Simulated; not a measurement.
# CaAs2Cu4, r2SCAN with spin-orbit coupling: a self-consistent calculation at fixed positions

Program: an electronic-structure code (development build), plane waves with its own PAW datasets. The cell is a known structure type with other elements put in, at an estimated volume. It was generated, and needn't be a real material.

## Input

Lengths are in Å, energies in eV and positions fractional. Keys for the starting density, mixing and convergence are left out.

```yaml
crystal:
  lattice:
    - [2.055624, 3.560441, 0.0]
    - [-2.055624, 3.560441, 0.0]
    - [0.0, -2.373627, 7.646678]
  atoms:
    - { symbol: Ca, position: [0.0, 0.0, 0.0] }
    - { symbol: As, position: [0.2474, 0.2474, 0.7422] }
    - { symbol: As, position: [0.7526, 0.7526, 0.2578] }
    - { symbol: Cu, position: [0.1434, 0.1434, 0.4302] }
    - { symbol: Cu, position: [0.8566, 0.8566, 0.5698] }
    - { symbol: Cu, position: [0.4385, 0.4385, 0.3155] }
    - { symbol: Cu, position: [0.5615, 0.5615, 0.6845] }
kpoints:
  mp_grid: { grid: [5, 5, 3], shift: [0.5, 0.5, 0.5] }
magnetization:
  noncollinear: true
  spin_orbit: true
scf:
  occupations: { method: fermi_dirac }
hamiltonian:
  pseudopotentials: { kind: paw_fr }
  xc: r2scan
basis:
  ecutwfc: 500
```

## Result

- Free energy: -38065.2477 eV per cell, -5437.8925 eV per atom (its zero depends on the PAW datasets)
- Energy extrapolated to zero smearing: -38065.2279 eV per cell
- Valence electrons: 116
- k-points at the start of the run: 24
- Spin: spinor wavefunctions, with every site's spin moment under 0.01 μB

Electrons near each atom are the smooth valence density's integral over a sphere (radii in Å: Ca 1.40, As 1.40, Cu 1.40). The spheres may overlap, only waves up to 11 Å⁻¹ are summed, and the values aren't ionic charges.

| Atom | Electrons |
|---|---|
| Ca 1 | 8.45 |
| As 2 | 14.33 |
| As 3 | 14.33 |
| Cu 4 | 18.78 |
| Cu 5 | 18.78 |
| Cu 6 | 18.82 |
| Cu 7 | 18.82 |

Long-wave Fourier components of the smooth valence density, as its integral over the cell times exp(-iG·r), in electrons:

| h k l | d, Å | Re | Im |
|---|---|---|---|
| 0 0 1 | 7.647 | -39.8 | 0.00 |
| 0 0 2 | 3.823 | -17.7 | 0.00 |
| 1 1 -1 | 3.518 | -2.86 | 0.00 |
| 0 1 0 | 3.518 | -2.86 | 0.00 |
| 1 0 0 | 3.518 | -2.86 | 0.00 |
| 1 1 0 | 3.400 | -0.67 | 0.00 |
| 0 1 -1 | 3.400 | -0.69 | 0.00 |
| 1 0 -1 | 3.400 | -0.69 | 0.00 |
| 0 1 1 | 3.025 | 0.38 | 0.00 |
| 1 1 -2 | 3.025 | 0.36 | 0.00 |
| 1 0 1 | 3.025 | 0.38 | 0.00 |
| 0 1 -2 | 2.813 | 11.0 | 0.00 |
| 1 1 1 | 2.813 | 11.0 | 0.00 |
| 1 0 -2 | 2.813 | 11.0 | 0.00 |

This state isn't known to be the ground state.
